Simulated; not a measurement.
# Ba2Co2S4, r2SCAN: a self-consistent calculation at fixed positions

Program: an electronic-structure code (development build), plane waves with its own PAW datasets. The cell matches entry 1005016 of the Crystallography Open Database, at 1.000 times its volume per atom.

## Input

Lengths are in Å, energies in eV and positions fractional. Keys for the starting density, mixing and convergence are left out.

```yaml
crystal:
  lattice:
    - [3.2203311, 3.24597856, 0.0]
    - [3.2203311, -3.24597856, 0.0]
    - [0.0, 0.0, -8.93971473]
  atoms:
    - { symbol: Ba, position: [0.25, 0.75, 0.8019] }
    - { symbol: Ba, position: [0.75, 0.25, 0.1981] }
    - { symbol: Co, position: [0.25, 0.75, 0.4068], spin: 3.0 }
    - { symbol: Co, position: [0.75, 0.25, 0.5932], spin: -3.0 }
    - { symbol: S, position: [0.25, 0.75, 0.1504] }
    - { symbol: S, position: [0.75, 0.25, 0.8496] }
    - { symbol: S, position: [0.75, 0.75, 0.5] }
    - { symbol: S, position: [0.25, 0.25, 0.5] }
kpoints:
  mp_grid: { grid: [4, 4, 2], shift: [0.0, 0.0, 0.0] }
magnetization:
  spin_polarized: true
scf:
  occupations: { method: fermi_dirac }
hamiltonian:
  pseudopotentials: { kind: paw }
  xc: r2scan
basis:
  ecutwfc: 500
```

## Result

- Free energy: -25826.4145 eV per cell, -3228.3018 eV per atom (its zero depends on the PAW datasets)
- Energy extrapolated to zero smearing: -25826.3841 eV per cell
- Valence electrons: 78
- k-points at the start of the run: 14
- Spin: collinear
- Total spin moment of the cell: about 0.0 μB

Electrons near each atom are the smooth valence density's integral over a sphere (radii in Å: Ba 1.40, Co 1.39, S 1.32). The spheres may overlap, only waves up to 11 Å⁻¹ are summed, and the values aren't ionic charges. The spin moments are the program's own, from other spheres that don't overlap.

| Atom | Electrons | Spin moment, μB |
|---|---|---|
| Ba 1 | 7.34 | 0.01 |
| Ba 2 | 7.34 | -0.01 |
| Co 3 | 16.43 | 2.29 |
| Co 4 | 16.43 | -2.29 |
| S 5 | 5.40 | 0.06 |
| S 6 | 5.40 | -0.06 |
| S 7 | 5.47 | 0.00 |
| S 8 | 5.47 | 0.00 |

Long-wave Fourier components of the smooth valence density, as its integral over the cell times exp(-iG·r), in electrons:

| h k l | d, Å | Re | Im |
|---|---|---|---|
| 0 0 1 | 8.940 | -26.1 | 0.00 |
| 0 0 2 | 4.470 | 7.81 | 0.00 |
| 0 1 1 | 4.071 | 12.1 | 0.00 |
| 0 1 -1 | 4.071 | -12.1 | 0.00 |
| 1 0 1 | 4.071 | -12.1 | 0.00 |
| 1 0 -1 | 4.071 | 12.1 | 0.00 |
| 1 -1 0 | 3.246 | -33.7 | 0.00 |
| 1 1 0 | 3.220 | 33.5 | 0.00 |
| 0 1 2 | 3.196 | -22.7 | 0.00 |
| 0 1 -2 | 3.196 | 22.7 | 0.00 |
| 1 0 2 | 3.196 | 22.7 | 0.00 |
| 1 0 -2 | 3.196 | -22.7 | 0.00 |
| 1 -1 1 | 3.051 | 9.98 | -0.03 |
| 1 -1 -1 | 3.051 | 9.98 | 0.03 |

This state isn't known to be the ground state.
